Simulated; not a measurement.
# BRh3Gd, r2SCAN +U with spin-orbit coupling: a self-consistent calculation at fixed positions

Program: an electronic-structure code (development build), plane waves with its own PAW datasets. The cell is a known structure type with other elements put in, then strained and with its atoms displaced. It was generated, and needn't be a real material.

## Input

Lengths are in Å, energies in eV and positions fractional. Keys for the starting density, mixing and convergence are left out.

```yaml
crystal:
  lattice:
    - [4.280921, 0.125779, -0.165597]
    - [0.125779, 4.372223, 0.067812]
    - [-0.165597, 0.067812, 4.172309]
  atoms:
    - { symbol: B, position: [0.523957, 0.492788, 0.45479] }
    - { symbol: Rh, position: [0.002549, 0.481756, 0.537823] }
    - { symbol: Rh, position: [0.521933, 0.969964, 0.490209] }
    - { symbol: Rh, position: [0.520493, 0.523127, 0.959258] }
    - { symbol: Gd, position: [0.028283, 0.007607, 0.997743] }
kpoints:
  mp_grid: { grid: [4, 4, 4], shift: [0.5, 0.5, 0.5] }
magnetization:
  noncollinear: true
  spin_orbit: true
scf:
  occupations: { method: fermi_dirac }
hamiltonian:
  pseudopotentials: { kind: paw_fr }
  xc: r2scan
  hubbard:
    projectors: all-electron-ortho-atomic
    sites: [{ species: Rh, l: d, u_eff: 2.61 }]
    double_counting: amf
basis:
  ecutwfc: 500
```

## Result

- Free energy: -28704.4852 eV per cell, -5740.8970 eV per atom (its zero depends on the PAW datasets)
- Energy extrapolated to zero smearing: -28704.3584 eV per cell
- Valence electrons: 72
- k-points at the start of the run: 32
- Spin: spinor wavefunctions, with every site's spin moment under 0.01 μB

Electrons near each atom are the smooth valence density's integral over a sphere (radii in Å: B 1.15, Rh 1.40, Gd 1.40). The spheres may overlap, only waves up to 11 Å⁻¹ are summed, and the values aren't ionic charges.

| Atom | Electrons |
|---|---|
| B 1 | 3.24 |
| Rh 2 | 16.41 |
| Rh 3 | 16.37 |
| Rh 4 | 16.48 |
| Gd 5 | 15.88 |

Eigenvalues of the Hubbard occupation matrices (spin and orbital together):

- Rh 2 4d: 0.73 0.73 0.76 0.76 0.84 0.84 0.87 0.87 0.93 0.93
- Rh 3 4d: 0.73 0.73 0.77 0.77 0.85 0.85 0.87 0.87 0.93 0.93
- Rh 4 4d: 0.74 0.74 0.76 0.76 0.83 0.83 0.86 0.86 0.93 0.93

Long-wave Fourier components of the smooth valence density, as its integral over the cell times exp(-iG·r), in electrons:

| h k l | d, Å | Re | Im |
|---|---|---|---|
| 0 1 0 | 4.365 | -2.10 | 2.23 |
| 1 0 0 | 4.265 | -2.01 | 1.30 |
| 0 0 1 | 4.161 | -1.99 | 5.30 |
| 1 1 0 | 3.146 | 0.55 | -7.33 |
| 1 0 -1 | 3.105 | 1.67 | -3.17 |
| 0 1 1 | 3.066 | 1.37 | -5.17 |
| 1 -1 0 | 2.963 | 1.56 | 3.37 |
| 0 1 -1 | 2.960 | 1.25 | 5.47 |
| 1 0 1 | 2.866 | 1.19 | -0.98 |
| 1 1 -1 | 2.551 | 33.5 | -3.40 |
| 1 -1 -1 | 2.509 | 33.9 | -5.40 |
| 1 1 1 | 2.470 | 33.9 | -2.32 |
| 1 -1 1 | 2.328 | 30.7 | -3.90 |
| 0 2 0 | 2.182 | 29.7 | 1.75 |

A later search on this cell and these settings reached a state 1630 meV per atom lower, so the state above isn't the ground state.
